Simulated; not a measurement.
# PbCoO3, r2SCAN: a self-consistent calculation at fixed positions

Program: an electronic-structure code (development build), plane waves with its own PAW datasets. The cell is a known structure type with other elements put in, at an estimated volume. It was generated, and needn't be a real material.

## Input

Lengths are in Å, energies in eV and positions fractional. Keys for the starting density, mixing and convergence are left out.

```yaml
crystal:
  lattice:
    - [3.87663714, 0.0, 0.0]
    - [0.0, 3.87663714, 0.0]
    - [0.0, 0.0, 4.12581386]
  atoms:
    - { symbol: Pb, position: [0.0, 0.0, 0.0] }
    - { symbol: Co, position: [0.5, 0.5, 0.539] }
    - { symbol: O, position: [0.5, 0.5, 0.114] }
    - { symbol: O, position: [0.5, 0.0, 0.617] }
    - { symbol: O, position: [0.0, 0.5, 0.617] }
kpoints:
  mp_grid: { grid: [5, 5, 4], shift: [0.5, 0.5, 0.0] }
magnetization:
  spin_polarized: false
scf:
  occupations: { method: fermi_dirac }
  lower_state_search: "off"
hamiltonian:
  pseudopotentials: { kind: paw }
  xc: r2scan
basis:
  ecutwfc: 500
```

## Result

- Free energy: -18755.1018 eV per cell, -3751.0204 eV per atom (its zero depends on the PAW datasets)
- Energy extrapolated to zero smearing: -18755.0437 eV per cell
- Valence electrons: 49
- k-points at the start of the run: 18
- Spin: not polarised

Electrons near each atom are the smooth valence density's integral over a sphere (radii in Å: Pb 1.40, Co 1.39, O 0.95). The spheres may overlap, only waves up to 11 Å⁻¹ are summed, and the values aren't ionic charges.

| Atom | Electrons |
|---|---|
| Pb 1 | 11.75 |
| Co 2 | 17.39 |
| O 3 | 5.60 |
| O 4 | 5.62 |
| O 5 | 5.62 |

Long-wave Fourier components of the smooth valence density, as the integral over the cell of the density times exp(-iG·r), in electrons:

| h k l | d, Å | Re | Im |
|---|---|---|---|
| 0 0 1 | 4.126 | -7.83 | 6.89 |
| 0 1 0 | 3.877 | -9.58 | 0.00 |
| 1 0 0 | 3.877 | -9.58 | 0.00 |
| 0 1 1 | 2.825 | 15.4 | -0.08 |
| 0 1 -1 | 2.825 | 15.4 | 0.08 |
| 1 0 1 | 2.825 | 15.4 | -0.08 |
| 1 0 -1 | 2.825 | 15.4 | 0.08 |
| 1 1 0 | 2.741 | 14.3 | 0.00 |
| 1 -1 0 | 2.741 | 14.3 | 0.00 |
| 1 1 1 | 2.283 | 3.00 | -4.59 |
| 1 1 -1 | 2.283 | 3.00 | 4.59 |
| 1 -1 1 | 2.283 | 3.00 | -4.59 |
| 1 -1 -1 | 2.283 | 3.00 | 4.59 |
| 0 0 2 | 2.063 | 14.3 | -14.0 |

This state isn't known to be the ground state. Spin polarisation was switched off, and a magnetic state may lie much lower.
